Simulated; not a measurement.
# Pb4Ti4O12, PBE: a self-consistent calculation at fixed positions

Program: an electronic-structure code (development build), plane waves with its own PAW datasets. The cell is a slab in vacuum. It was generated, and needn't be a real material.

## Input

Lengths are in Å, energies in eV and positions fractional. Keys for the starting density, mixing and convergence are left out.

```yaml
crystal:
  lattice:
    - [3.939845, 0.0, 0.0]
    - [-0.017323, -3.718546, 0.0]
    - [0.0, 0.0, 28.816228]
  atoms:
    - { symbol: Pb, position: [0.002441, 0.988508, 0.034696] }
    - { symbol: Pb, position: [0.053794, 0.920857, 0.183657] }
    - { symbol: Pb, position: [0.129098, 0.876433, 0.331931] }
    - { symbol: Pb, position: [0.178744, 0.805158, 0.477979] }
    - { symbol: Ti, position: [0.551786, 0.447518, 0.110281] }
    - { symbol: Ti, position: [0.595423, 0.411544, 0.258158] }
    - { symbol: Ti, position: [0.660568, 0.35637, 0.403064] }
    - { symbol: Ti, position: [0.70989, 0.277546, 0.550069] }
    - { symbol: O, position: [0.525667, 0.976102, 0.111661] }
    - { symbol: O, position: [0.601944, 0.920598, 0.259296] }
    - { symbol: O, position: [0.644152, 0.851889, 0.403176] }
    - { symbol: O, position: [0.700922, 0.795095, 0.5515] }
    - { symbol: O, position: [0.512987, 0.488266, 0.037602] }
    - { symbol: O, position: [0.579165, 0.425685, 0.186188] }
    - { symbol: O, position: [0.619169, 0.386289, 0.331869] }
    - { symbol: O, position: [0.679973, 0.310016, 0.475789] }
    - { symbol: O, position: [0.050996, 0.448136, 0.112456] }
    - { symbol: O, position: [0.098755, 0.408543, 0.25662] }
    - { symbol: O, position: [0.162447, 0.345105, 0.404815] }
    - { symbol: O, position: [0.204545, 0.27897, 0.55178] }
kpoints:
  mp_grid: { grid: [5, 5, 1], shift: [0.0, 0.0, 0.0] }
magnetization:
  spin_polarized: false
scf:
  occupations: { method: fermi_dirac }
  lower_state_search: "off"
hamiltonian:
  pseudopotentials: { kind: paw }
  xc: pbe
basis:
  ecutwfc: 420
```

## Result

- Free energy: -64446.1203 eV per cell, -3222.3060 eV per atom (its zero depends on the PAW datasets)
- Energy extrapolated to zero smearing: -64446.1196 eV per cell
- Valence electrons: 176
- k-points at the start of the run: 13
- Spin: not polarised

Electrons near each atom are the smooth valence density's integral over a sphere (radii in Å: Pb 1.40, Ti 1.40, O 0.95). The spheres may overlap, only waves up to 11 Å⁻¹ are summed, and the values aren't ionic charges.

| Atom | Electrons |
|---|---|
| Pb 1 | 11.73 |
| Pb 2 | 11.79 |
| Pb 3 | 11.80 |
| Pb 4 | 11.79 |
| Ti 5 | 12.04 |
| Ti 6 | 12.01 |
| Ti 7 | 12.03 |
| Ti 8 | 11.81 |
| O 9 | 5.78 |
| O 10 | 5.77 |
| O 11 | 5.77 |
| O 12 | 5.74 |
| O 13 | 5.53 |
| O 14 | 5.62 |
| O 15 | 5.64 |
| O 16 | 5.61 |
| O 17 | 5.68 |
| O 18 | 5.69 |
| O 19 | 5.69 |
| O 20 | 5.65 |

Long-wave Fourier components of the smooth valence density, as its integral over the cell times exp(-iG·r), in electrons:

| h k l | d, Å | Re | Im |
|---|---|---|---|
| 0 0 1 | 28.816 | -27.4 | -88.1 |
| 0 0 2 | 14.408 | 20.8 | -13.4 |
| 0 0 3 | 9.605 | -17.0 | -13.5 |
| 0 0 4 | 7.204 | 7.14 | -21.0 |
| 0 0 5 | 5.763 | -3.08 | 1.51 |
| 0 0 6 | 4.803 | -11.9 | -17.7 |
| 0 0 7 | 4.117 | 12.4 | 14.2 |
| 1 0 0 | 3.940 | -9.66 | 14.4 |
| 1 0 1 | 3.904 | 6.70 | 0.48 |
| 1 0 -1 | 3.904 | -1.01 | -14.1 |
| 1 0 2 | 3.800 | 5.90 | 4.70 |
| 1 0 -2 | 3.800 | 0.55 | 1.34 |
| 0 1 0 | 3.719 | -9.29 | -14.0 |
| 0 1 1 | 3.688 | -1.31 | 14.6 |

This state isn't known to be the ground state.
